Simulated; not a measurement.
# Rh4O8Mg2, r2SCAN: a self-consistent calculation at fixed positions

Program: an electronic-structure code (development build), plane waves with its own PAW datasets. The cell matches entry 1539065 of the Crystallography Open Database, at 0.981 times its volume per atom.

## Input

Lengths are in Å, energies in eV and positions fractional. Keys for the starting density, mixing and convergence are left out.

```yaml
crystal:
  lattice:
    - [0.0, 4.23767917, 4.23767917]
    - [4.23767917, 0.0, 4.23767917]
    - [4.23767917, 4.23767917, 0.0]
  atoms:
    - { symbol: Rh, position: [0.625, 0.625, 0.625] }
    - { symbol: Rh, position: [0.125, 0.625, 0.625] }
    - { symbol: Rh, position: [0.625, 0.625, 0.125] }
    - { symbol: Rh, position: [0.625, 0.125, 0.625] }
    - { symbol: O, position: [0.38, 0.38, 0.38] }
    - { symbol: O, position: [0.39, 0.87, 0.87] }
    - { symbol: O, position: [0.38, 0.38, 0.86] }
    - { symbol: O, position: [0.87, 0.39, 0.87] }
    - { symbol: O, position: [0.86, 0.38, 0.38] }
    - { symbol: O, position: [0.87, 0.87, 0.87] }
    - { symbol: O, position: [0.38, 0.86, 0.38] }
    - { symbol: O, position: [0.87, 0.87, 0.39] }
    - { symbol: Mg, position: [0.0, 0.0, 0.0] }
    - { symbol: Mg, position: [0.25, 0.25, 0.25] }
kpoints:
  mp_grid: { grid: [4, 4, 4], shift: [0.0, 0.0, 0.0] }
magnetization:
  spin_polarized: false
scf:
  occupations: { method: fermi_dirac, width: 0.0578 }
  lower_state_search: "off"
hamiltonian:
  pseudopotentials: { kind: paw }
  xc: r2scan
basis:
  ecutwfc: 500
```

## Result

- Free energy: -34062.2400 eV per cell, -2433.0171 eV per atom (its zero depends on the PAW datasets)
- Energy extrapolated to zero smearing: -34062.2400 eV per cell
- Valence electrons: 136
- k-points at the start of the run: 8
- Spin: not polarised

Electrons near each atom are the smooth valence density's integral over a sphere (radii in Å: Rh 1.40, O 0.95, Mg 1.40). The spheres may overlap, only waves up to 11 Å⁻¹ are summed, and the values aren't ionic charges.

| Atom | Electrons |
|---|---|
| Rh 1 | 16.53 |
| Rh 2 | 16.53 |
| Rh 3 | 16.53 |
| Rh 4 | 16.53 |
| O 5 | 5.74 |
| O 6 | 5.74 |
| O 7 | 5.74 |
| O 8 | 5.74 |
| O 9 | 5.74 |
| O 10 | 5.74 |
| O 11 | 5.74 |
| O 12 | 5.74 |
| Mg 13 | 10.17 |
| Mg 14 | 10.17 |

Long-wave Fourier components of the smooth valence density, as its integral over the cell times exp(-iG·r), in electrons:

| h k l | d, Å | Re | Im |
|---|---|---|---|
| 0 0 1 | 4.893 | -12.7 | 12.7 |
| 0 1 0 | 4.893 | -12.7 | 12.7 |
| 1 0 0 | 4.893 | -12.7 | 12.7 |
| 1 1 1 | 4.893 | -12.7 | -12.7 |
| 0 1 -1 | 2.997 | 14.3 | 0.00 |
| 1 0 -1 | 2.997 | 14.3 | 0.00 |
| 1 1 2 | 2.997 | 14.3 | 0.00 |
| 1 2 1 | 2.997 | 14.3 | 0.00 |
| 1 -1 0 | 2.997 | 14.3 | 0.00 |
| 2 1 1 | 2.997 | 14.3 | 0.00 |
| 0 1 2 | 2.555 | 19.3 | 19.3 |
| 0 2 1 | 2.555 | 19.3 | 19.3 |
| 1 0 2 | 2.555 | 19.3 | 19.3 |
| 1 1 -1 | 2.555 | 19.3 | -19.3 |

This state isn't known to be the ground state.
